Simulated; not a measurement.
# Bi2PrIO4, a composed functional: a self-consistent calculation at fixed positions

Program: an electronic-structure code (development build), plane waves with its own PAW datasets. The cell is a known structure type with other elements put in, then strained and with its atoms displaced. It was generated, and needn't be a real material.

## Input

Lengths are in Å, energies in eV and positions fractional. Keys for the starting density, mixing and convergence are left out.

```yaml
crystal:
  lattice:
    - [3.975035, -0.000647, 0.002001]
    - [-0.000647, 3.976538, -0.001459]
    - [0.004856, -0.003541, 9.648686]
  atoms:
    - { symbol: Bi, position: [0.507999, 0.510813, 0.744334] }
    - { symbol: Bi, position: [0.495603, 0.517332, 0.267412] }
    - { symbol: Pr, position: [0.018567, 0.000785, 0.999533] }
    - { symbol: I, position: [0.025533, 0.002868, 0.493535] }
    - { symbol: O, position: [0.513706, 0.011391, 0.853239] }
    - { symbol: O, position: [0.011462, 0.495273, 0.850173] }
    - { symbol: O, position: [0.511681, 0.021382, 0.146744] }
    - { symbol: O, position: [0.000782, 0.500875, 0.150686] }
kpoints:
  mp_grid: { grid: [5, 5, 2], shift: [0.0, 0.0, 0.0] }
magnetization:
  spin_polarized: false
scf:
  occupations: { method: fermi_dirac }
  lower_state_search: "off"
hamiltonian:
  pseudopotentials: { kind: paw }
  xc: { exchange: rpw86, correlation: pbe }
basis:
  ecutwfc: 420
```

## Result

- Free energy: -41820.2987 eV per cell, -5227.5373 eV per atom (its zero depends on the PAW datasets)
- Energy extrapolated to zero smearing: -41820.0582 eV per cell
- Valence electrons: 84
- k-points at the start of the run: 26
- Spin: not polarised

Electrons near each atom are the smooth valence density's integral over a sphere (radii in Å: Bi 1.40, Pr 1.40, I 1.40, O 0.95). The spheres may overlap, only waves up to 11 Å⁻¹ are summed, and the values aren't ionic charges.

| Atom | Electrons |
|---|---|
| Bi 1 | 12.72 |
| Bi 2 | 12.65 |
| Pr 3 | 10.41 |
| I 4 | 15.12 |
| O 5 | 5.70 |
| O 6 | 5.70 |
| O 7 | 5.67 |
| O 8 | 5.67 |

Long-wave Fourier components of the smooth valence density, as the integral over the cell of the density times exp(-iG·r), in electrons:

| h k l | d, Å | Re | Im |
|---|---|---|---|
| 0 0 1 | 9.649 | 7.69 | -0.58 |
| 0 0 2 | 4.824 | -5.81 | 2.77 |
| 0 1 0 | 3.977 | 0.35 | 0.30 |
| 1 0 0 | 3.975 | 0.15 | -2.23 |
| 0 1 -1 | 3.678 | -3.28 | -0.16 |
| 1 0 1 | 3.677 | -3.80 | 0.79 |
| 0 1 1 | 3.676 | -2.75 | -1.17 |
| 1 0 -1 | 3.674 | -2.64 | 1.84 |
| 0 0 3 | 3.216 | -18.6 | -1.60 |
| 0 1 -2 | 3.070 | 32.5 | -1.06 |
| 1 0 2 | 3.069 | 31.8 | -2.89 |
| 0 1 2 | 3.067 | 32.0 | -1.58 |
| 1 0 -2 | 3.066 | 30.8 | -2.32 |
| 1 -1 0 | 2.812 | 11.7 | -0.56 |

This state isn't known to be the ground state. Spin polarisation was switched off, and a magnetic state may lie much lower.
